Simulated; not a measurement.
# Li3SBi2, r2SCAN: a self-consistent calculation at fixed positions

Program: an electronic-structure code (development build), plane waves with its own PAW datasets. The cell is a known structure type with other elements put in, at an estimated volume. It was generated, and needn't be a real material.

## Input

Lengths are in Å, energies in eV and positions fractional. Keys for the starting density, mixing and convergence are left out.

```yaml
crystal:
  lattice:
    - [2.27423, 3.93908, 0.0]
    - [-2.27423, 3.93908, 0.0]
    - [0.0, 0.0, 7.268982]
  atoms:
    - { symbol: Li, position: [0.3333, 0.3334, 0.647] }
    - { symbol: Li, position: [0.6667, 0.6666, 0.353] }
    - { symbol: Li, position: [0.0, 0.0, 0.5] }
    - { symbol: S, position: [0.0, 0.0, 0.0] }
    - { symbol: Bi, position: [0.3333, 0.3334, 0.25328] }
    - { symbol: Bi, position: [0.6667, 0.6666, 0.74672] }
kpoints:
  mp_grid: { grid: [5, 5, 3], shift: [0.0, 0.0, 0.5] }
magnetization:
  spin_polarized: false
scf:
  occupations: { method: fermi_dirac }
  lower_state_search: "off"
hamiltonian:
  pseudopotentials: { kind: paw }
  xc: r2scan
basis:
  ecutwfc: 500
```

## Result

- Free energy: -26343.6581 eV per cell, -4390.6097 eV per atom (its zero depends on the PAW datasets)
- Energy extrapolated to zero smearing: -26343.6109 eV per cell
- Valence electrons: 45
- k-points at the start of the run: 24
- Spin: not polarised

Electrons near each atom are the smooth valence density's integral over a sphere (radii in Å: Li 1.40, S 1.32, Bi 1.40). The spheres may overlap, only waves up to 11 Å⁻¹ are summed, and the values aren't ionic charges.

| Atom | Electrons |
|---|---|
| Li 1 | 2.82 |
| Li 2 | 2.82 |
| Li 3 | 2.58 |
| S 4 | 4.98 |
| Bi 5 | 12.83 |
| Bi 6 | 12.83 |

Long-wave Fourier components of the smooth valence density, as its integral over the cell times exp(-iG·r), in electrons:

| h k l | d, Å | Re | Im |
|---|---|---|---|
| 0 0 1 | 7.269 | -1.18 | 0.00 |
| 0 1 0 | 3.939 | -6.35 | 0.00 |
| 1 1 0 | 3.939 | -6.34 | 0.00 |
| 1 0 0 | 3.939 | -6.34 | 0.00 |
| 0 0 2 | 3.635 | -14.5 | 0.00 |
| 0 1 1 | 3.463 | -10.3 | 0.00 |
| 0 1 -1 | 3.463 | 15.7 | 0.00 |
| 1 1 1 | 3.463 | 15.7 | 0.00 |
| 1 1 -1 | 3.463 | -10.3 | 0.00 |
| 1 0 1 | 3.463 | -10.3 | 0.00 |
| 1 0 -1 | 3.463 | 15.7 | 0.00 |
| 0 1 2 | 2.671 | 8.67 | 0.00 |
| 0 1 -2 | 2.671 | 13.4 | 0.00 |
| 1 0 2 | 2.671 | 8.66 | 0.00 |

This state isn't known to be the ground state.
